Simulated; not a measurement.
# V2H, r2SCANh: a self-consistent calculation at fixed positions

Program: an electronic-structure code (development build), plane waves with its own PAW datasets. The cell is strained, with displaced atoms. It was generated, and needn't be a real material.

## Input

Lengths are in Å, energies in eV and positions fractional. Keys for the starting density, mixing and convergence are left out.

```yaml
crystal:
  lattice:
    - [2.177634, 1.488951, -0.011512]
    - [2.248426, -1.594195, -0.037262]
    - [0.472767, -0.048193, -4.502876]
  atoms:
    - { symbol: V, position: [0.020567, 0.992958, 0.001161], spin: 2.0 }
    - { symbol: V, position: [0.505298, 0.474162, 0.514425], spin: -2.0 }
    - { symbol: H, position: [0.728498, 0.77741, 0.735926] }
kpoints:
  mp_grid: { grid: [7, 7, 4], shift: [0, 0, 0] }
magnetization:
  spin_polarized: true
scf:
  occupations: { method: fermi_dirac }
hamiltonian:
  pseudopotentials: { kind: paw }
  xc: r2scanh
basis:
  ecutwfc: 500
```

## Result

- Free energy: -5848.4074 eV per cell, -1949.4691 eV per atom (its zero depends on the PAW datasets)
- Energy extrapolated to zero smearing: -5848.3888 eV per cell
- Valence electrons: 27
- k-points at the start of the run: 99
- Spin: collinear
- Total spin moment of the cell: about 0.3 μB

Electrons near each atom are the smooth valence density's integral over a sphere (radii in Å: V 1.40, H 0.66). The spheres may overlap, only waves up to 11 Å⁻¹ are summed, and the values aren't ionic charges. The spin moments are the program's own, from other spheres that don't overlap.

| Atom | Electrons | Spin moment, μB |
|---|---|---|
| V 1 | 12.35 | 0.12 |
| V 2 | 12.45 | 0.07 |
| H 3 | 0.79 | 0.00 |

Long-wave Fourier components of the smooth valence density, as its integral over the cell times exp(-iG·r), in electrons:

| h k l | d, Å | Re | Im |
|---|---|---|---|
| 0 0 1 | 4.497 | -0.04 | 1.64 |
| 0 1 0 | 2.577 | 0.18 | -0.30 |
| 1 0 0 | 2.471 | -0.15 | -0.13 |
| 0 1 1 | 2.318 | 12.7 | 0.76 |
| 0 0 2 | 2.248 | 12.2 | -1.35 |
| 1 0 1 | 2.214 | 12.0 | -1.75 |
| 1 1 0 | 2.197 | 11.9 | 0.28 |
| 0 1 -1 | 2.162 | 12.5 | 1.73 |
| 1 0 -1 | 2.120 | 12.4 | -0.37 |
| 1 1 1 | 2.070 | 0.02 | -1.13 |
| 1 1 -1 | 1.890 | 0.17 | -1.18 |
| 0 1 2 | 1.766 | 0.01 | -0.10 |
| 1 0 2 | 1.708 | 0.17 | 0.01 |
| 1 1 2 | 1.670 | 9.06 | -0.60 |

This state isn't known to be the ground state.
